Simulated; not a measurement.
# Nb3Si6NdB2Ru3, PBE: a self-consistent calculation at fixed positions

Program: an electronic-structure code (development build), plane waves with its own PAW datasets. The cell is a stack of two films. It was generated, and needn't be a real material.

## Input

Lengths are in Å, energies in eV and positions fractional. Keys for the starting density, mixing and convergence are left out.

```yaml
crystal:
  lattice:
    - [5.25541, 0.033054, 0.080431]
    - [-2.59908, 4.438361, -0.133667]
    - [0.151549, -0.203323, 9.767818]
  atoms:
    - { symbol: Nb, position: [0.214182, 0.277244, 0.09226] }
    - { symbol: Nb, position: [0.215506, 0.789216, 0.278822] }
    - { symbol: Nb, position: [0.690984, 0.765466, 0.508685] }
    - { symbol: Si, position: [0.850907, 0.565733, 0.099196] }
    - { symbol: Si, position: [0.515645, 0.472654, 0.308902] }
    - { symbol: Si, position: [0.443684, 0.117519, 0.464051] }
    - { symbol: Si, position: [0.510611, 0.93285, 0.097915] }
    - { symbol: Si, position: [0.817885, 0.067814, 0.292517] }
    - { symbol: Si, position: [0.977473, 0.396235, 0.493721] }
    - { symbol: Nd, position: [0.280574, 0.143158, 0.712726] }
    - { symbol: B, position: [0.556353, 0.804159, 0.696226] }
    - { symbol: B, position: [0.908396, 0.476703, 0.711991] }
    - { symbol: Ru, position: [0.785831, 0.149733, 0.867304] }
    - { symbol: Ru, position: [0.726605, 0.611052, 0.855523] }
    - { symbol: Ru, position: [0.241653, 0.621744, 0.881721] }
kpoints:
  mp_grid: { grid: [4, 4, 2], shift: [0.5, 0.0, 0.5] }
magnetization:
  spin_polarized: false
scf:
  occupations: { method: fermi_dirac }
  lower_state_search: "off"
hamiltonian:
  pseudopotentials: { kind: paw }
  xc: pbe
basis:
  ecutwfc: 420
```

## Result

- Free energy: -42747.1682 eV per cell, -2849.8112 eV per atom (its zero depends on the PAW datasets)
- Energy extrapolated to zero smearing: -42746.8400 eV per cell
- Valence electrons: 131
- k-points at the start of the run: 16
- Spin: not polarised

Electrons near each atom are the smooth valence density's integral over a sphere (radii in Å: Nb 1.40, Si 1.40, Nd 1.40, B 1.15, Ru 1.40). The spheres may overlap, only waves up to 11 Å⁻¹ are summed, and the values aren't ionic charges.

| Atom | Electrons |
|---|---|
| Nb 1 | 11.30 |
| Nb 2 | 11.84 |
| Nb 3 | 11.74 |
| Si 4 | 3.49 |
| Si 5 | 3.83 |
| Si 6 | 3.90 |
| Si 7 | 3.82 |
| Si 8 | 3.67 |
| Si 9 | 3.45 |
| Nd 10 | 11.76 |
| B 11 | 2.99 |
| B 12 | 3.03 |
| Ru 13 | 15.51 |
| Ru 14 | 15.60 |
| Ru 15 | 15.50 |

Long-wave Fourier components of the smooth valence density, as its integral over the cell times exp(-iG·r), in electrons:

| h k l | d, Å | Re | Im |
|---|---|---|---|
| 0 0 1 | 9.758 | 18.5 | 21.7 |
| 0 0 2 | 4.879 | -9.34 | 24.5 |
| 1 0 0 | 4.552 | -2.05 | -1.40 |
| 1 -1 0 | 4.497 | 1.70 | 7.02 |
| 0 1 0 | 4.452 | -5.36 | 7.75 |
| 1 -1 1 | 4.161 | -9.02 | 10.5 |
| 1 0 1 | 4.134 | -8.01 | -6.97 |
| 1 0 -1 | 4.116 | 20.4 | -2.82 |
| 0 1 -1 | 4.116 | -14.2 | -2.96 |
| 1 -1 -1 | 4.012 | -4.41 | 4.64 |
| 0 1 1 | 3.987 | -6.86 | -13.2 |
| 1 -1 2 | 3.389 | 1.14 | -3.84 |
| 0 1 -2 | 3.360 | 9.62 | 10.1 |
| 1 0 2 | 3.337 | -16.9 | 12.1 |

This state isn't known to be the ground state.
